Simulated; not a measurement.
# O, a composed functional: a self-consistent calculation at fixed positions

Program: an electronic-structure code (development build), plane waves with its own PAW datasets. The system is an isolated atom, molecule or cluster in a periodic box.

## Input

Lengths are in Å, energies in eV and positions fractional. Keys for the starting density, mixing and convergence are left out.

```yaml
crystal:
  lattice:
    - [8.92608, 0.0, 0.0]
    - [0.0, 11.349438, 0.0]
    - [0.0, 0.0, 11.042747]
  atoms:
    - { symbol: O, position: [0.939264, 0.942974, 0.494013] }
kpoints:
  mp_grid: { grid: [1, 1, 1], shift: [0.0, 0.0, 0.0] }
magnetization:
  spin_polarized: false
scf:
  occupations: { method: fermi_dirac }
  lower_state_search: "off"
hamiltonian:
  pseudopotentials: { kind: paw }
  xc:
    exchange: { pbe: { weight: 1.0, kappa: 1.128, mu: 0.1363 } }
    correlation: pbesol
basis:
  ecutwfc: 420
```

## Result

- Free energy: -555.2230 eV per cell, -555.2230 eV per atom (its zero depends on the PAW datasets)
- Energy extrapolated to zero smearing: -555.0321 eV per cell
- Valence electrons: 6
- k-points at the start of the run: 1
- Spin: not polarised

Electrons near each atom are the smooth valence density's integral over a sphere (radii in Å: O 0.95). The spheres may overlap, only waves up to 11 Å⁻¹ are summed, and the values aren't ionic charges.

| Atom | Electrons |
|---|---|
| O 1 | 5.00 |

Long-wave Fourier components of the smooth valence density, as its integral over the cell times exp(-iG·r), in electrons:

| h k l | d, Å | Re | Im |
|---|---|---|---|
| 0 1 0 | 11.349 | 5.47 | 2.05 |
| 0 0 1 | 11.043 | -5.82 | -0.22 |
| 1 0 0 | 8.926 | 5.33 | 2.14 |
| 0 1 1 | 7.915 | -5.23 | -2.19 |
| 0 1 -1 | 7.915 | -5.38 | -1.79 |
| 1 1 0 | 7.016 | 4.12 | 3.77 |
| 1 -1 0 | 7.016 | 5.58 | 0.13 |
| 1 0 1 | 6.942 | -5.09 | -2.27 |
| 1 0 -1 | 6.942 | -5.25 | -1.88 |
| 1 1 1 | 5.922 | -3.87 | -3.81 |
| 1 1 -1 | 5.922 | -4.15 | -3.51 |
| 1 -1 1 | 5.922 | -5.42 | -0.33 |
| 1 -1 -1 | 5.922 | -5.43 | 0.08 |
| 0 2 0 | 5.675 | 4.06 | 3.54 |

This state isn't known to be the ground state.
